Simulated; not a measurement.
# Gd2Ir4, PBE: a self-consistent calculation at fixed positions

Program: an electronic-structure code (development build), plane waves with its own PAW datasets. The cell matches entry 2310173 of the Crystallography Open Database, at 1.018 times its volume per atom.

## Input

Lengths are in Å, energies in eV and positions fractional. Keys for the starting density, mixing and convergence are left out.

```yaml
crystal:
  lattice:
    - [0.0, 3.798194, 3.798194]
    - [3.798194, 0.0, 3.798194]
    - [3.798194, 3.798194, 0.0]
  atoms:
    - { symbol: Gd, position: [0.0, 0.0, 0.0] }
    - { symbol: Gd, position: [0.25, 0.25, 0.25] }
    - { symbol: Ir, position: [0.625, 0.625, 0.625] }
    - { symbol: Ir, position: [0.125, 0.625, 0.625] }
    - { symbol: Ir, position: [0.625, 0.625, 0.125] }
    - { symbol: Ir, position: [0.625, 0.125, 0.625] }
kpoints:
  mp_grid: { grid: [4, 4, 4], shift: [0.0, 0.0, 0.0] }
magnetization:
  spin_polarized: false
scf:
  occupations: { method: fermi_dirac }
  lower_state_search: "off"
hamiltonian:
  pseudopotentials: { kind: paw }
  xc: pbe
basis:
  ecutwfc: 420
```

## Result

- Free energy: -66396.2118 eV per cell, -11066.0353 eV per atom (its zero depends on the PAW datasets)
- Energy extrapolated to zero smearing: -66395.4129 eV per cell
- Valence electrons: 104
- k-points at the start of the run: 8
- Spin: not polarised

Electrons near each atom are the smooth valence density's integral over a sphere (radii in Å: Gd 1.40, Ir 1.40). The spheres may overlap, only waves up to 11 Å⁻¹ are summed, and the values aren't ionic charges.

| Atom | Electrons |
|---|---|
| Gd 1 | 15.94 |
| Gd 2 | 15.94 |
| Ir 3 | 16.07 |
| Ir 4 | 16.07 |
| Ir 5 | 16.07 |
| Ir 6 | 16.07 |

Long-wave Fourier components of the smooth valence density, as its integral over the cell times exp(-iG·r), in electrons:

| h k l | d, Å | Re | Im |
|---|---|---|---|
| 0 0 1 | 4.386 | -4.91 | 4.91 |
| 0 1 0 | 4.386 | -4.91 | 4.91 |
| 1 0 0 | 4.386 | -4.91 | 4.91 |
| 1 1 1 | 4.386 | -4.91 | -4.91 |
| 0 1 -1 | 2.686 | 18.8 | 0.00 |
| 1 0 -1 | 2.686 | 18.8 | 0.00 |
| 1 1 2 | 2.686 | 18.8 | 0.00 |
| 1 2 1 | 2.686 | 18.8 | 0.00 |
| 1 -1 0 | 2.686 | 18.8 | 0.00 |
| 2 1 1 | 2.686 | 18.8 | 0.00 |
| 0 1 2 | 2.290 | 18.0 | 18.0 |
| 0 2 1 | 2.290 | 18.0 | 18.0 |
| 1 0 2 | 2.290 | 18.0 | 18.0 |
| 1 1 -1 | 2.290 | 18.0 | -18.0 |

This state isn't known to be the ground state.
